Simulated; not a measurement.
# Cr3AsS4, r2SCAN +U: a self-consistent calculation at fixed positions

Program: an electronic-structure code (development build), plane waves with its own PAW datasets. The cell is a known structure type with other elements put in, at an estimated volume. It was generated, and needn't be a real material.

## Input

Lengths are in Å, energies in eV and positions fractional. Keys for the starting density, mixing and convergence are left out.

```yaml
crystal:
  lattice:
    - [0.0, 5.31897446, 0.0]
    - [5.31897446, 0.0, 0.0]
    - [2.65948672, 2.65948672, -5.31107235]
  atoms:
    - { symbol: Cr, position: [0.5, 0.5, 0.0] }
    - { symbol: Cr, position: [0.75, 0.25, 0.5] }
    - { symbol: Cr, position: [0.25, 0.75, 0.5] }
    - { symbol: As, position: [0.0, 0.0, 0.0] }
    - { symbol: S, position: [0.387, 0.387, 0.736] }
    - { symbol: S, position: [0.613, 0.123, 0.264] }
    - { symbol: S, position: [0.877, 0.877, 0.736] }
    - { symbol: S, position: [0.123, 0.613, 0.264] }
kpoints:
  mp_grid: { grid: [4, 4, 4], shift: [0.0, 0.0, 0.5] }
magnetization:
  spin_polarized: true
scf:
  occupations: { method: fermi_dirac, width: 0.0231 }
hamiltonian:
  pseudopotentials: { kind: paw }
  xc: r2scan
  hubbard:
    projectors: all-electron-ortho-atomic
    sites: [{ species: Cr, l: d, u: 4.18, j: 0.77 }]
basis:
  ecutwfc: 500
```

## Result

- Free energy: -18633.8862 eV per cell, -2329.2358 eV per atom (its zero depends on the PAW datasets)
- Energy extrapolated to zero smearing: -18633.8836 eV per cell
- Valence electrons: 81
- k-points at the start of the run: 11
- Spin: collinear
- Total spin moment of the cell: about 13.0 μB

Electrons near each atom are the smooth valence density's integral over a sphere (radii in Å: Cr 1.40, As 1.40, S 1.32). The spheres may overlap, only waves up to 11 Å⁻¹ are summed, and the values aren't ionic charges. The spin moments are the program's own, from other spheres that don't overlap.

| Atom | Electrons | Spin moment, μB |
|---|---|---|
| Cr 1 | 13.48 | 3.58 |
| Cr 2 | 13.65 | 3.45 |
| Cr 3 | 13.65 | 3.45 |
| As 4 | 14.04 | 0.16 |
| S 5 | 5.64 | -0.12 |
| S 6 | 5.64 | -0.12 |
| S 7 | 5.64 | -0.12 |
| S 8 | 5.64 | -0.12 |

Long-wave Fourier components of the smooth valence density, as its integral over the cell times exp(-iG·r), in electrons:

| h k l | d, Å | Re | Im |
|---|---|---|---|
| 0 0 1 | 5.311 | -0.90 | 0.00 |
| 0 1 0 | 4.756 | 0.30 | 0.00 |
| 0 1 1 | 4.756 | 0.30 | 0.00 |
| 1 0 0 | 4.756 | 0.30 | 0.00 |
| 1 0 1 | 4.756 | 0.30 | 0.00 |
| 1 1 1 | 3.761 | 0.57 | 0.00 |
| 1 -1 0 | 3.761 | 0.57 | 0.00 |
| 1 1 0 | 3.069 | 38.8 | 11.0 |
| 1 -1 1 | 3.069 | 38.8 | 11.0 |
| 1 -1 -1 | 3.069 | 38.8 | -11.0 |
| 1 1 2 | 3.069 | 38.8 | -11.0 |
| 0 1 2 | 2.947 | 0.70 | 0.00 |
| 0 1 -1 | 2.947 | 0.70 | 0.00 |
| 1 0 2 | 2.947 | 0.70 | 0.00 |

This state isn't known to be the ground state.
